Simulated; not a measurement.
# Ba2Zn2P2F2, PBE: a self-consistent calculation at fixed positions

Program: an electronic-structure code (development build), plane waves with its own PAW datasets. The cell is strained, with displaced atoms. It was generated, and needn't be a real material.

## Input

Lengths are in Å, energies in eV and positions fractional. Keys for the starting density, mixing and convergence are left out.

```yaml
crystal:
  lattice:
    - [4.276632, 0.047781, 0.091416]
    - [0.047781, 4.173372, 0.019699]
    - [0.208009, 0.044824, 9.743507]
  atoms:
    - { symbol: Ba, position: [0.251285, 0.258803, 0.328331] }
    - { symbol: Ba, position: [0.755079, 0.72968, 0.663841] }
    - { symbol: Zn, position: [0.246588, 0.754474, 0.003692] }
    - { symbol: Zn, position: [0.735806, 0.271219, 0.997287] }
    - { symbol: P, position: [0.764534, 0.753, 0.143283] }
    - { symbol: P, position: [0.251319, 0.261802, 0.857095] }
    - { symbol: F, position: [0.24595, 0.752396, 0.503103] }
    - { symbol: F, position: [0.763663, 0.247202, 0.499578] }
kpoints:
  mp_grid: { grid: [4, 4, 2], shift: [0.0, 0.5, 0.5] }
magnetization:
  spin_polarized: false
scf:
  occupations: { method: fermi_dirac }
  lower_state_search: "off"
hamiltonian:
  pseudopotentials: { kind: paw }
  xc: pbe
basis:
  ecutwfc: 420
```

## Result

- Free energy: -21674.7658 eV per cell, -2709.3457 eV per atom (its zero depends on the PAW datasets)
- Energy extrapolated to zero smearing: -21674.7650 eV per cell
- Valence electrons: 68
- k-points at the start of the run: 16
- Spin: not polarised

Electrons near each atom are the smooth valence density's integral over a sphere (radii in Å: Ba 1.40, Zn 1.40, P 1.39, F 0.96). The spheres may overlap, only waves up to 11 Å⁻¹ are summed, and the values aren't ionic charges.

| Atom | Electrons |
|---|---|
| Ba 1 | 7.33 |
| Ba 2 | 7.34 |
| Zn 3 | 11.28 |
| Zn 4 | 11.27 |
| P 5 | 4.52 |
| P 6 | 4.52 |
| F 7 | 6.70 |
| F 8 | 6.70 |

Long-wave Fourier components of the smooth valence density, as its integral over the cell times exp(-iG·r), in electrons:

| h k l | d, Å | Re | Im |
|---|---|---|---|
| 0 0 1 | 9.737 | 6.27 | -0.17 |
| 0 0 2 | 4.868 | 25.3 | -0.67 |
| 1 0 0 | 4.273 | 0.41 | -0.07 |
| 0 1 0 | 4.173 | -2.00 | 0.07 |
| 1 0 1 | 3.975 | -5.83 | -0.33 |
| 1 0 -1 | 3.853 | 3.20 | -0.17 |
| 0 1 1 | 3.847 | -4.78 | -0.66 |
| 0 1 -1 | 3.823 | 3.08 | 0.41 |
| 1 0 2 | 3.281 | 10.2 | -0.12 |
| 0 0 3 | 3.245 | 9.93 | 0.73 |
| 0 1 2 | 3.182 | 11.1 | 0.39 |
| 0 1 -2 | 3.155 | -11.6 | 0.36 |
| 1 0 -2 | 3.146 | -9.37 | 0.62 |
| 1 1 0 | 3.019 | 17.3 | -0.49 |

This state isn't known to be the ground state.
